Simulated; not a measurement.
# SnYbNi2, a composed functional +U: a self-consistent calculation at fixed positions

Program: an electronic-structure code (development build), plane waves with its own PAW datasets. The cell is strained, with displaced atoms. It was generated, and needn't be a real material.

## Input

Lengths are in Å, energies in eV and positions fractional. Keys for the starting density, mixing and convergence are left out.

```yaml
crystal:
  lattice:
    - [-0.008466, 3.120154, 3.180161]
    - [3.198981, -0.052749, 3.224444]
    - [3.121027, 3.086482, 0.025205]
  atoms:
    - { symbol: Sn, position: [0.997094, 0.997446, 0.006211] }
    - { symbol: Yb, position: [0.507784, 0.499571, 0.492282] }
    - { symbol: Ni, position: [0.243821, 0.250702, 0.248948] }
    - { symbol: Ni, position: [0.746189, 0.748926, 0.746624] }
kpoints:
  mp_grid: { grid: [5, 5, 5], shift: [0.0, 0.0, 0.0] }
magnetization:
  spin_polarized: false
scf:
  occupations: { method: tetrahedron }
hamiltonian:
  pseudopotentials: { kind: paw }
  xc: { exchange: b88, correlation: lda }
  hubbard:
    projectors: all-electron-ortho-atomic
    sites: [{ species: Yb, l: f, u_eff: 2.71 }]
basis:
  ecutwfc: 420
```

## Result

- Free energy: -31768.6955 eV per cell, -7942.1739 eV per atom (its zero depends on the PAW datasets)
- Valence electrons: 74
- k-points at the start of the run: 63
- Spin: not polarised

Electrons near each atom are the smooth valence density's integral over a sphere (radii in Å: Sn 1.40, Yb 1.40, Ni 1.38). The spheres may overlap, only waves up to 11 Å⁻¹ are summed, and the values aren't ionic charges.

| Atom | Electrons |
|---|---|
| Sn 1 | 12.51 |
| Yb 2 | 22.42 |
| Ni 3 | 17.76 |
| Ni 4 | 17.76 |

Eigenvalues of the Hubbard occupation matrices (for one spin):

- Yb 2 4f: 0.97 0.97 0.98 0.98 0.99 0.99 0.99

Long-wave Fourier components of the smooth valence density, as its integral over the cell times exp(-iG·r), in electrons:

| h k l | d, Å | Re | Im |
|---|---|---|---|
| 0 1 0 | 3.717 | -9.01 | 0.10 |
| 1 0 0 | 3.649 | -8.57 | 1.08 |
| 1 1 1 | 3.635 | -8.63 | -0.08 |
| 0 0 1 | 3.597 | -8.98 | -1.26 |
| 1 1 0 | 3.189 | -2.44 | -1.42 |
| 0 1 1 | 3.163 | -2.48 | 0.25 |
| 1 0 1 | 3.129 | -2.48 | -1.46 |
| 1 2 1 | 2.271 | 42.8 | 1.24 |
| 1 -1 0 | 2.255 | 42.6 | 0.02 |
| 0 1 -1 | 2.240 | 42.3 | -0.57 |
| 2 1 1 | 2.227 | 42.0 | 1.25 |
| 1 0 -1 | 2.222 | 42.0 | -0.55 |
| 1 1 2 | 2.195 | 41.5 | 1.78 |
| 1 2 0 | 1.938 | -6.47 | 0.76 |

This state isn't known to be the ground state.
